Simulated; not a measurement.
# Pt4In2Sr4, r2SCAN: a self-consistent calculation at fixed positions

Program: an electronic-structure code (development build), plane waves with its own PAW datasets. The cell matches entry 7222640 of the Crystallography Open Database, at 0.986 times its volume per atom.

## Input

Lengths are in Å, energies in eV and positions fractional. Keys for the starting density, mixing and convergence are left out.

```yaml
crystal:
  lattice:
    - [5.11063734, 2.98137103, 0.0]
    - [5.11063734, -2.98137103, 0.0]
    - [1.8831514, 0.0, -8.04783032]
  atoms:
    - { symbol: Pt, position: [0.27382, 0.99836, 0.99744] }
    - { symbol: Pt, position: [0.00164, 0.72618, 0.50256] }
    - { symbol: Pt, position: [0.72618, 0.00164, 0.00256] }
    - { symbol: Pt, position: [0.99836, 0.27382, 0.49744] }
    - { symbol: In, position: [0.1312, 0.8688, 0.75] }
    - { symbol: In, position: [0.8688, 0.1312, 0.25] }
    - { symbol: Sr, position: [0.49302, 0.21062, 0.64778] }
    - { symbol: Sr, position: [0.78938, 0.50698, 0.85222] }
    - { symbol: Sr, position: [0.50698, 0.78938, 0.35222] }
    - { symbol: Sr, position: [0.21062, 0.49302, 0.14778] }
kpoints:
  mp_grid: { grid: [4, 4, 3], shift: [0.0, 0.0, 0.0] }
magnetization:
  spin_polarized: false
scf:
  occupations: { method: fermi_dirac }
hamiltonian:
  pseudopotentials: { kind: paw }
  xc: r2scan
basis:
  ecutwfc: 500
```

## Result

- Free energy: -75600.4722 eV per cell, -7560.0472 eV per atom (its zero depends on the PAW datasets)
- Energy extrapolated to zero smearing: -75600.4082 eV per cell
- Valence electrons: 138
- k-points at the start of the run: 17
- Spin: not polarised

Electrons near each atom are the smooth valence density's integral over a sphere (radii in Å: Pt 1.40, In 1.40, Sr 1.40). The spheres may overlap, only waves up to 11 Å⁻¹ are summed, and the values aren't ionic charges.

| Atom | Electrons |
|---|---|
| Pt 1 | 17.04 |
| Pt 2 | 17.04 |
| Pt 3 | 17.04 |
| Pt 4 | 17.04 |
| In 5 | 11.64 |
| In 6 | 11.64 |
| Sr 7 | 8.08 |
| Sr 8 | 8.08 |
| Sr 9 | 8.08 |
| Sr 10 | 8.08 |

Long-wave Fourier components of the smooth valence density, as its integral over the cell times exp(-iG·r), in electrons:

| h k l | d, Å | Re | Im |
|---|---|---|---|
| 0 1 0 | 5.115 | 29.1 | 0.00 |
| 1 0 0 | 5.115 | 29.1 | 0.00 |
| 1 1 0 | 4.976 | 4.28 | 0.00 |
| 0 1 1 | 4.566 | 18.0 | 0.00 |
| 1 0 1 | 4.566 | -18.0 | 0.00 |
| 0 1 -1 | 4.105 | 27.4 | 0.00 |
| 1 0 -1 | 4.105 | -27.4 | 0.00 |
| 0 0 2 | 4.024 | 28.4 | 0.00 |
| 1 1 2 | 3.549 | -0.54 | 0.00 |
| 0 1 2 | 3.360 | 1.92 | 0.00 |
| 1 0 2 | 3.360 | 1.92 | 0.00 |
| 0 1 -2 | 2.997 | 18.6 | 0.00 |
| 1 0 -2 | 2.997 | 18.6 | 0.00 |
| 1 -1 0 | 2.981 | -11.9 | 0.00 |

This state isn't known to be the ground state.
